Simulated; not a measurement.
# LuBr2O4, PBE: a self-consistent calculation at fixed positions

Program: an electronic-structure code (development build), plane waves with its own PAW datasets. The cell is a known structure type with other elements put in, at an estimated volume. It was generated, and needn't be a real material.

## Input

Lengths are in Å, energies in eV and positions fractional. Keys for the starting density, mixing and convergence are left out.

```yaml
crystal:
  lattice:
    - [3.924547, 0.0, 0.0]
    - [-1.962273, 3.398761, 0.0]
    - [0.0, -2.265837, 9.611946]
  atoms:
    - { symbol: Lu, position: [0.0, 0.0, 0.0] }
    - { symbol: Br, position: [0.21518, 0.43036, 0.64554] }
    - { symbol: Br, position: [0.78482, 0.56964, 0.35446] }
    - { symbol: O, position: [0.1281, 0.2562, 0.3843] }
    - { symbol: O, position: [0.8719, 0.7438, 0.6157] }
    - { symbol: O, position: [0.2926, 0.5852, 0.8778] }
    - { symbol: O, position: [0.7074, 0.4148, 0.1222] }
kpoints:
  mp_grid: { grid: [5, 5, 2], shift: [0.0, 0.5, 0.0] }
magnetization:
  spin_polarized: false
scf:
  occupations: { method: fermi_dirac, width: 0.0115 }
  lower_state_search: "off"
hamiltonian:
  pseudopotentials: { kind: paw }
  xc: pbe
basis:
  ecutwfc: 420
```

## Result

- Free energy: -22560.1965 eV per cell, -3222.8852 eV per atom (its zero depends on the PAW datasets)
- Energy extrapolated to zero smearing: -22560.1950 eV per cell
- Valence electrons: 63
- k-points at the start of the run: 18
- Spin: not polarised

Electrons near each atom are the smooth valence density's integral over a sphere (radii in Å: Lu 1.40, Br 1.40, O 0.95). The spheres may overlap, only waves up to 11 Å⁻¹ are summed, and the values aren't ionic charges.

| Atom | Electrons |
|---|---|
| Lu 1 | 22.50 |
| Br 2 | 5.78 |
| Br 3 | 5.78 |
| O 4 | 5.35 |
| O 5 | 5.35 |
| O 6 | 5.50 |
| O 7 | 5.50 |

Long-wave Fourier components of the smooth valence density, as its integral over the cell times exp(-iG·r), in electrons:

| h k l | d, Å | Re | Im |
|---|---|---|---|
| 0 0 1 | 9.612 | 15.6 | 0.00 |
| 0 0 2 | 4.806 | 20.1 | 0.00 |
| 1 0 0 | 3.375 | 23.5 | 0.00 |
| 1 -1 0 | 3.375 | 23.5 | 0.00 |
| 0 1 -1 | 3.375 | 23.5 | 0.00 |
| 1 0 -1 | 3.308 | 3.76 | 0.00 |
| 0 1 0 | 3.308 | 3.75 | 0.00 |
| 1 -1 1 | 3.308 | 3.76 | 0.00 |
| 0 0 3 | 3.204 | 22.5 | 0.00 |
| 0 1 -2 | 3.074 | 16.4 | 0.00 |
| 1 0 1 | 3.074 | 16.4 | 0.00 |
| 1 -1 -1 | 3.074 | 16.4 | 0.00 |
| 0 1 1 | 2.928 | 7.37 | 0.00 |
| 1 0 -2 | 2.928 | 7.37 | 0.00 |

This state isn't known to be the ground state.
